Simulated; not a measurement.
# TlNp3, PBE: a self-consistent calculation at fixed positions

Program: an electronic-structure code (development build), plane waves with its own PAW datasets. The cell matches entry 1522519 of the Crystallography Open Database, at 1.012 times its volume per atom.

## Input

Lengths are in Å, energies in eV and positions fractional. Keys for the starting density, mixing and convergence are left out.

```yaml
crystal:
  lattice:
    - [4.731259, 0.0, 0.0]
    - [0.0, 4.731259, 0.0]
    - [0.0, 0.0, 4.731259]
  atoms:
    - { symbol: Tl, position: [0.0, 0.0, 0.0] }
    - { symbol: Np, position: [0.0, 0.5, 0.5] }
    - { symbol: Np, position: [0.5, 0.0, 0.5] }
    - { symbol: Np, position: [0.5, 0.5, 0.0] }
kpoints:
  mp_grid: { grid: [4, 4, 4], shift: [0.0, 0.0, 0.0] }
magnetization:
  spin_polarized: false
scf:
  occupations: { method: fermi_dirac }
  lower_state_search: "off"
hamiltonian:
  pseudopotentials: { kind: paw }
  xc: pbe
basis:
  ecutwfc: 420
```

## Result

- Free energy: -55133.8777 eV per cell, -13783.4694 eV per atom (its zero depends on the PAW datasets)
- Energy extrapolated to zero smearing: -55133.4294 eV per cell
- Valence electrons: 58
- k-points at the start of the run: 10
- Spin: not polarised

Electrons near each atom are the smooth valence density's integral over a sphere (radii in Å: Tl 1.40, Np 1.40). The spheres may overlap, only waves up to 11 Å⁻¹ are summed, and the values aren't ionic charges.

| Atom | Electrons |
|---|---|
| Tl 1 | 11.47 |
| Np 2 | 12.13 |
| Np 3 | 12.13 |
| Np 4 | 12.13 |

Long-wave Fourier components of the smooth valence density, as the integral over the cell of the density times exp(-iG·r), in electrons:

| h k l | d, Å | Re | Im |
|---|---|---|---|
| 0 0 1 | 4.731 | -0.55 | 0.00 |
| 0 1 0 | 4.731 | -0.55 | 0.00 |
| 1 0 0 | 4.731 | -0.55 | 0.00 |
| 0 1 1 | 3.345 | 0.32 | 0.00 |
| 0 1 -1 | 3.345 | 0.32 | 0.00 |
| 1 0 1 | 3.345 | 0.32 | 0.00 |
| 1 0 -1 | 3.345 | 0.32 | 0.00 |
| 1 1 0 | 3.345 | 0.32 | 0.00 |
| 1 -1 0 | 3.345 | 0.32 | 0.00 |
| 1 1 1 | 2.732 | 22.8 | 0.00 |
| 1 1 -1 | 2.732 | 22.8 | 0.00 |
| 1 -1 1 | 2.732 | 22.8 | 0.00 |
| 1 -1 -1 | 2.732 | 22.8 | 0.00 |
| 0 0 2 | 2.366 | 17.7 | 0.00 |

This state isn't known to be the ground state.
